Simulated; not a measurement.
# B4P2Fe10, a composed functional: a self-consistent calculation at fixed positions

Program: an electronic-structure code (development build), plane waves with its own PAW datasets. The cell is strained, with displaced atoms. It was generated, and needn't be a real material.

## Input

Lengths are in Å, energies in eV and positions fractional. Keys for the starting density, mixing and convergence are left out.

```yaml
crystal:
  lattice:
    - [0.028681, 5.629064, -0.028606]
    - [5.604896, 0.028681, -0.007195]
    - [2.823569, 2.85583, -5.366189]
  atoms:
    - { symbol: B, position: [0.894558, 0.353817, 0.986818] }
    - { symbol: B, position: [0.387277, 0.13432, 0.986787] }
    - { symbol: B, position: [0.148907, 0.612917, 0.002225] }
    - { symbol: B, position: [0.623941, 0.865134, 0.993887] }
    - { symbol: P, position: [0.242563, 0.200027, 0.517322] }
    - { symbol: P, position: [0.748552, 0.742102, 0.498372] }
    - { symbol: Fe, position: [0.993065, 0.977164, 0.007497] }
    - { symbol: Fe, position: [0.508586, 0.503597, 0.978505] }
    - { symbol: Fe, position: [0.806575, 0.327633, 0.73147] }
    - { symbol: Fe, position: [0.29179, 0.456714, 0.750579] }
    - { symbol: Fe, position: [0.483045, 0.985305, 0.699244] }
    - { symbol: Fe, position: [0.967951, 0.796556, 0.725313] }
    - { symbol: Fe, position: [0.700815, 0.528398, 0.290812] }
    - { symbol: Fe, position: [0.187148, 0.676993, 0.291323] }
    - { symbol: Fe, position: [0.031407, 0.200324, 0.26796] }
    - { symbol: Fe, position: [0.540564, 0.028066, 0.285154] }
kpoints:
  mp_grid: { grid: [4, 4, 4], shift: [0.0, 0.5, 0.0] }
magnetization:
  spin_polarized: false
scf:
  occupations: { method: gaussian, width: 0.0721 }
  lower_state_search: "off"
hamiltonian:
  pseudopotentials: { kind: paw }
  xc: { exchange: { b88: 0.82, rpbe: 0.18 }, correlation: pbe }
basis:
  ecutwfc: 420
```

## Result

- Free energy: -47018.1932 eV per cell, -2938.6371 eV per atom (its zero depends on the PAW datasets)
- Energy extrapolated to zero smearing: -47018.1586 eV per cell
- Valence electrons: 182
- k-points at the start of the run: 32
- Spin: not polarised

Electrons near each atom are the smooth valence density's integral over a sphere (radii in Å: B 1.15, P 1.39, Fe 1.40). The spheres may overlap, only waves up to 11 Å⁻¹ are summed, and the values aren't ionic charges.

| Atom | Electrons |
|---|---|
| B 1 | 3.10 |
| B 2 | 2.96 |
| B 3 | 3.04 |
| B 4 | 2.90 |
| P 5 | 5.08 |
| P 6 | 5.19 |
| Fe 7 | 16.26 |
| Fe 8 | 16.37 |
| Fe 9 | 16.19 |
| Fe 10 | 16.23 |
| Fe 11 | 16.08 |
| Fe 12 | 16.10 |
| Fe 13 | 15.87 |
| Fe 14 | 15.86 |
| Fe 15 | 16.02 |
| Fe 16 | 16.05 |

Long-wave Fourier components of the smooth valence density, as its integral over the cell times exp(-iG·r), in electrons:

| h k l | d, Å | Re | Im |
|---|---|---|---|
| 0 0 1 | 5.348 | 10.3 | 2.44 |
| 1 0 1 | 5.002 | 3.12 | -3.63 |
| 0 1 1 | 4.970 | -2.57 | -4.55 |
| 1 0 0 | 4.960 | 2.29 | 3.17 |
| 0 1 0 | 4.959 | -3.31 | -0.01 |
| 1 1 1 | 3.992 | 6.30 | 2.08 |
| 1 -1 0 | 3.951 | 1.09 | -2.11 |
| 1 1 2 | 3.213 | 20.0 | 4.67 |
| 1 -1 1 | 3.186 | 28.4 | 4.48 |
| 1 1 0 | 3.185 | 13.9 | 3.41 |
| 1 -1 -1 | 3.170 | 20.9 | 1.18 |
| 1 0 2 | 3.026 | -2.83 | -4.03 |
| 0 1 2 | 3.012 | 4.09 | -8.09 |
| 0 1 -1 | 3.005 | -3.63 | 2.17 |

This state isn't known to be the ground state.
